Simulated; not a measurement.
# CaB6, a composed functional: a self-consistent calculation at fixed positions

Program: an electronic-structure code (development build), plane waves with its own PAW datasets. The cell is a slab in vacuum. It was generated, and needn't be a real material.

## Input

Lengths are in Å, energies in eV and positions fractional. Keys for the starting density, mixing and convergence are left out.

```yaml
crystal:
  lattice:
    - [4.159137, 0.0, 0.0]
    - [0.043564, -4.186194, 0.0]
    - [0.0, 0.0, 14.962305]
  atoms:
    - { symbol: Ca, position: [0.000337, 0.995686, 0.25527] }
    - { symbol: B, position: [0.509079, 0.203984, 0.112524] }
    - { symbol: B, position: [0.503978, 0.796113, 0.111008] }
    - { symbol: B, position: [0.205549, 0.494022, 0.110019] }
    - { symbol: B, position: [0.805735, 0.499879, 0.115949] }
    - { symbol: B, position: [0.503699, 0.504806, 0.028576] }
    - { symbol: B, position: [0.488664, 0.493953, 0.196777] }
kpoints:
  mp_grid: { grid: [4, 4, 1], shift: [0.0, 0.5, 0.0] }
magnetization:
  spin_polarized: false
scf:
  occupations: { method: gaussian, width: 0.1 }
  lower_state_search: "off"
hamiltonian:
  pseudopotentials: { kind: paw }
  xc: { exchange: r2scan, correlation: pbesol }
basis:
  ecutwfc: 500
```

## Result

- Free energy: -2766.0006 eV per cell, -395.1429 eV per atom (its zero depends on the PAW datasets)
- Energy extrapolated to zero smearing: -2765.9943 eV per cell
- Valence electrons: 28
- k-points at the start of the run: 8
- Spin: not polarised

Electrons near each atom are the smooth valence density's integral over a sphere (radii in Å: Ca 1.40, B 1.15). The spheres may overlap, only waves up to 11 Å⁻¹ are summed, and the values aren't ionic charges.

| Atom | Electrons |
|---|---|
| Ca 1 | 8.24 |
| B 2 | 3.48 |
| B 3 | 3.44 |
| B 4 | 3.53 |
| B 5 | 3.46 |
| B 6 | 2.98 |
| B 7 | 3.15 |

Long-wave Fourier components of the smooth valence density, as its integral over the cell times exp(-iG·r), in electrons:

| h k l | d, Å | Re | Im |
|---|---|---|---|
| 0 0 1 | 14.962 | 12.5 | -20.5 |
| 0 0 2 | 7.481 | -6.69 | -12.8 |
| 0 0 3 | 4.987 | -4.17 | -0.10 |
| 0 1 0 | 4.186 | -0.07 | 0.08 |
| 1 0 0 | 4.159 | 0.05 | -0.01 |
| 0 1 1 | 4.031 | -4.60 | -2.56 |
| 0 1 -1 | 4.031 | -4.72 | 2.51 |
| 1 0 1 | 4.007 | -4.62 | -2.59 |
| 1 0 -1 | 4.007 | -4.57 | 2.69 |
| 0 0 4 | 3.741 | 1.41 | -2.59 |
| 0 1 2 | 3.653 | -6.85 | 4.53 |
| 0 1 -2 | 3.653 | -6.64 | -4.65 |
| 1 0 2 | 3.635 | -6.72 | 4.52 |
| 1 0 -2 | 3.635 | -6.87 | -4.41 |

This state isn't known to be the ground state.
